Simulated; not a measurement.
# Ag4Lu, r2SCAN: a self-consistent calculation at fixed positions

Program: an electronic-structure code (development build), plane waves with its own PAW datasets. The cell is strained, with displaced atoms. It was generated, and needn't be a real material.

## Input

Lengths are in Å, energies in eV and positions fractional. Keys for the starting density, mixing and convergence are left out.

```yaml
crystal:
  lattice:
    - [-0.051296, -0.012791, 4.127694]
    - [3.222294, -3.258123, 2.032966]
    - [3.369234, 3.353768, -2.115244]
  atoms:
    - { symbol: Ag, position: [0.381749, 0.813486, 0.606924] }
    - { symbol: Ag, position: [0.196104, 0.383929, 0.838312] }
    - { symbol: Ag, position: [0.595789, 0.184979, 0.428805] }
    - { symbol: Ag, position: [0.783283, 0.616949, 0.202209] }
    - { symbol: Lu, position: [0.975361, 0.002432, 0.979884] }
kpoints:
  mp_grid: { grid: [5, 4, 4], shift: [0.0, 0.0, 0.5] }
magnetization:
  spin_polarized: false
scf:
  occupations: { method: fermi_dirac }
  lower_state_search: "off"
hamiltonian:
  pseudopotentials: { kind: paw }
  xc: r2scan
basis:
  ecutwfc: 500
```

## Result

- Free energy: -45160.0697 eV per cell, -9032.0139 eV per atom (its zero depends on the PAW datasets)
- Energy extrapolated to zero smearing: -45160.0435 eV per cell
- Valence electrons: 101
- k-points at the start of the run: 40
- Spin: not polarised

Electrons near each atom are the smooth valence density's integral over a sphere (radii in Å: Ag 1.40, Lu 1.40). The spheres may overlap, only waves up to 11 Å⁻¹ are summed, and the values aren't ionic charges.

| Atom | Electrons |
|---|---|
| Ag 1 | 18.22 |
| Ag 2 | 18.23 |
| Ag 3 | 18.21 |
| Ag 4 | 18.18 |
| Lu 5 | 23.01 |

Long-wave Fourier components of the smooth valence density, as its integral over the cell times exp(-iG·r), in electrons:

| h k l | d, Å | Re | Im |
|---|---|---|---|
| 0 0 1 | 4.730 | 7.07 | 4.00 |
| 0 1 0 | 4.596 | 9.70 | -0.19 |
| 1 0 -1 | 3.537 | 6.80 | -1.87 |
| 1 1 -1 | 3.507 | 2.11 | -2.90 |
| 1 0 0 | 3.490 | 4.10 | 1.83 |
| 1 1 0 | 3.459 | 2.24 | 1.67 |
| 0 1 -1 | 3.299 | -2.53 | -5.16 |
| 0 1 1 | 3.294 | 3.94 | 3.37 |
| 1 0 -2 | 2.446 | 1.26 | -6.12 |
| 1 1 -2 | 2.437 | 53.8 | 10.7 |
| 1 -1 -1 | 2.402 | 55.5 | 8.32 |
| 1 0 1 | 2.400 | 55.2 | 1.95 |
| 1 1 1 | 2.389 | 2.92 | 4.78 |
| 1 -1 0 | 2.388 | 5.54 | 1.92 |

This state isn't known to be the ground state.
